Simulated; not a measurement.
# Te2OsDy6, PBE: a self-consistent calculation at fixed positions

Program: an electronic-structure code (development build), plane waves with its own PAW datasets. The cell is disordered. It was generated, and needn't be a real material.

## Input

Lengths are in Å, energies in eV and positions fractional. Keys for the starting density, mixing and convergence are left out.

```yaml
crystal:
  lattice:
    - [6.366565, 1.562586, 2.33416]
    - [0.478753, 6.915884, 0.489402]
    - [0.133142, 1.039537, 6.107597]
  atoms:
    - { symbol: Te, position: [0.63677, 0.927051, 0.171926] }
    - { symbol: Te, position: [0.990786, 0.79335, 0.820711] }
    - { symbol: Os, position: [0.736533, 0.621247, 0.744367] }
    - { symbol: Dy, position: [0.967894, 0.202723, 0.883925] }
    - { symbol: Dy, position: [0.488362, 0.0421, 0.651532] }
    - { symbol: Dy, position: [0.436055, 0.351714, 0.005896] }
    - { symbol: Dy, position: [0.155859, 0.020682, 0.339207] }
    - { symbol: Dy, position: [0.864966, 0.495825, 0.27186] }
    - { symbol: Dy, position: [0.343949, 0.532014, 0.488831] }
kpoints:
  mp_grid: { grid: [3, 3, 3], shift: [0.0, 0.0, 0.0] }
magnetization:
  spin_polarized: false
scf:
  occupations: { method: fermi_dirac }
  lower_state_search: "off"
hamiltonian:
  pseudopotentials: { kind: paw }
  xc: pbe
basis:
  ecutwfc: 420
```

## Result

- Free energy: -88955.1598 eV per cell, -9883.9066 eV per atom (its zero depends on the PAW datasets)
- Energy extrapolated to zero smearing: -88952.9727 eV per cell
- Valence electrons: 168
- k-points at the start of the run: 14
- Spin: not polarised

Electrons near each atom are the smooth valence density's integral over a sphere (radii in Å: Te 1.40, Os 1.40, Dy 1.40). The spheres may overlap, only waves up to 11 Å⁻¹ are summed, and the values aren't ionic charges.

| Atom | Electrons |
|---|---|
| Te 1 | 14.34 |
| Te 2 | 14.39 |
| Os 3 | 14.67 |
| Dy 4 | 18.02 |
| Dy 5 | 17.96 |
| Dy 6 | 18.00 |
| Dy 7 | 18.00 |
| Dy 8 | 17.98 |
| Dy 9 | 17.96 |

Long-wave Fourier components of the smooth valence density, as its integral over the cell times exp(-iG·r), in electrons:

| h k l | d, Å | Re | Im |
|---|---|---|---|
| 0 1 0 | 6.547 | 0.25 | -5.68 |
| 1 0 0 | 6.221 | -1.27 | 4.64 |
| 0 0 1 | 5.660 | 3.05 | 6.01 |
| 1 1 0 | 5.184 | -13.5 | -3.79 |
| 1 0 1 | 5.148 | 4.06 | 18.6 |
| 1 1 1 | 4.887 | -12.3 | 9.74 |
| 0 1 1 | 4.598 | -2.05 | -12.8 |
| 1 -1 0 | 4.045 | 15.2 | -13.6 |
| 0 1 -1 | 4.023 | 4.34 | -19.1 |
| 1 0 -1 | 3.618 | 14.8 | 19.7 |
| 1 -1 1 | 3.530 | 13.0 | 5.25 |
| 2 1 1 | 3.369 | -25.3 | 28.8 |
| 1 2 1 | 3.285 | 1.56 | -23.3 |
| 0 2 0 | 3.274 | 33.1 | -6.12 |

This state isn't known to be the ground state.
